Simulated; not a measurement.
# HAs6TeBa2, PBE: a self-consistent calculation at fixed positions

Program: an electronic-structure code (development build), plane waves with its own PAW datasets. The cell is a known structure type with other elements put in, then strained and with its atoms displaced. It was generated, and needn't be a real material.

## Input

Lengths are in Å, energies in eV and positions fractional. Keys for the starting density, mixing and convergence are left out.

```yaml
crystal:
  lattice:
    - [-0.108003, 6.105054, -0.014246]
    - [5.937593, -0.108003, 0.068038]
    - [2.862202, 3.009538, -4.873379]
  atoms:
    - { symbol: H, position: [0.00304, 0.005239, 0.99311] }
    - { symbol: As, position: [0.245524, 0.270426, 0.987389] }
    - { symbol: As, position: [0.267724, 0.762494, 0.001493] }
    - { symbol: As, position: [0.749537, 0.732895, 0.00161] }
    - { symbol: As, position: [0.7312, 0.247975, 0.002536] }
    - { symbol: Te, position: [0.50258, 0.506427, 0.98711] }
    - { symbol: As, position: [0.28442, 0.280249, 0.440588] }
    - { symbol: As, position: [0.718664, 0.709407, 0.565183] }
    - { symbol: Ba, position: [0.752888, 0.258974, 0.493508] }
    - { symbol: Ba, position: [0.250799, 0.756646, 0.507911] }
kpoints:
  mp_grid: { grid: [4, 4, 4], shift: [0.0, 0.0, 0.0] }
magnetization:
  spin_polarized: false
scf:
  occupations: { method: fermi_dirac }
  lower_state_search: "off"
hamiltonian:
  pseudopotentials: { kind: paw }
  xc: pbe
basis:
  ecutwfc: 420
```

## Result

- Free energy: -48011.7949 eV per cell, -4801.1795 eV per atom (its zero depends on the PAW datasets)
- Energy extrapolated to zero smearing: -48011.7172 eV per cell
- Valence electrons: 127
- k-points at the start of the run: 36
- Spin: not polarised

Electrons near each atom are the smooth valence density's integral over a sphere (radii in Å: H 0.66, As 1.40, Te 1.40, Ba 1.40). The spheres may overlap, only waves up to 11 Å⁻¹ are summed, and the values aren't ionic charges.

| Atom | Electrons |
|---|---|
| H 1 | 0.55 |
| As 2 | 14.66 |
| As 3 | 14.54 |
| As 4 | 14.69 |
| As 5 | 14.58 |
| Te 6 | 16.57 |
| As 7 | 14.49 |
| As 8 | 14.78 |
| Ba 9 | 7.59 |
| Ba 10 | 7.59 |

Long-wave Fourier components of the smooth valence density, as its integral over the cell times exp(-iG·r), in electrons:

| h k l | d, Å | Re | Im |
|---|---|---|---|
| 1 0 1 | 5.189 | -17.7 | -0.62 |
| 1 0 0 | 5.171 | -19.9 | 0.25 |
| 0 1 0 | 5.126 | -19.7 | 0.33 |
| 0 1 1 | 5.027 | -17.5 | -0.66 |
| 0 0 1 | 4.899 | 27.7 | 2.10 |
| 1 -1 0 | 4.332 | 25.4 | -1.41 |
| 1 1 1 | 4.180 | 25.2 | -0.84 |
| 1 -1 1 | 3.276 | -1.25 | 3.31 |
| 1 -1 -1 | 3.215 | -1.39 | -1.00 |
| 1 1 0 | 3.200 | -1.12 | -2.22 |
| 1 1 2 | 3.160 | -1.99 | -1.87 |
| 2 0 1 | 3.051 | -2.64 | -1.71 |
| 0 2 1 | 2.967 | -3.06 | 1.55 |
| 0 1 -1 | 2.888 | 1.10 | 1.73 |

This state isn't known to be the ground state.
